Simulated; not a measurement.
# SbLuAl, PBE: a self-consistent calculation at fixed positions

Program: an electronic-structure code (development build), plane waves with its own PAW datasets. The cell is a known structure type with other elements put in, then strained and with its atoms displaced. It was generated, and needn't be a real material.

## Input

Lengths are in Å, energies in eV and positions fractional. Keys for the starting density, mixing and convergence are left out.

```yaml
crystal:
  lattice:
    - [0.040424, 3.305302, 3.271067]
    - [3.261316, 0.007405, 3.304086]
    - [3.192933, 3.269938, 0.075787]
  atoms:
    - { symbol: Sb, position: [0.033551, 0.011766, 0.015769] }
    - { symbol: Lu, position: [0.493368, 0.544089, 0.524581] }
    - { symbol: Al, position: [0.122935, 0.343625, 0.294812] }
kpoints:
  mp_grid: { grid: [5, 5, 5], shift: [0.0, 0.0, 0.0] }
magnetization:
  spin_polarized: false
scf:
  occupations: { method: fermi_dirac }
  lower_state_search: "off"
hamiltonian:
  pseudopotentials: { kind: paw }
  xc: pbe
basis:
  ecutwfc: 420
```

## Result

- Free energy: -21753.1616 eV per cell, -7251.0539 eV per atom (its zero depends on the PAW datasets)
- Energy extrapolated to zero smearing: -21753.1285 eV per cell
- Valence electrons: 43
- k-points at the start of the run: 63
- Spin: not polarised

Electrons near each atom are the smooth valence density's integral over a sphere (radii in Å: Sb 1.40, Lu 1.40, Al 1.40). The spheres may overlap, only waves up to 11 Å⁻¹ are summed, and the values aren't ionic charges.

| Atom | Electrons |
|---|---|
| Sb 1 | 13.26 |
| Lu 2 | 23.10 |
| Al 3 | 2.56 |

Long-wave Fourier components of the smooth valence density, as its integral over the cell times exp(-iG·r), in electrons:

| h k l | d, Å | Re | Im |
|---|---|---|---|
| 1 1 1 | 3.796 | -8.08 | 4.53 |
| 0 1 0 | 3.785 | -8.76 | 3.63 |
| 1 0 0 | 3.732 | -8.16 | -3.64 |
| 0 0 1 | 3.679 | -8.87 | 0.94 |
| 1 0 1 | 3.284 | 26.3 | -5.37 |
| 1 1 0 | 3.248 | 25.8 | -7.02 |
| 0 1 1 | 3.205 | 24.9 | -8.50 |
| 2 1 1 | 2.325 | 19.2 | -8.75 |
| 1 2 1 | 2.321 | 17.6 | -12.0 |
| 1 -1 0 | 2.304 | 20.2 | 3.51 |
| 0 1 -1 | 2.294 | 21.1 | -1.60 |
| 1 1 2 | 2.284 | 18.3 | -10.5 |
| 1 0 -1 | 2.244 | 20.2 | 1.91 |
| 2 2 1 | 1.982 | -5.56 | 3.89 |

This state isn't known to be the ground state.
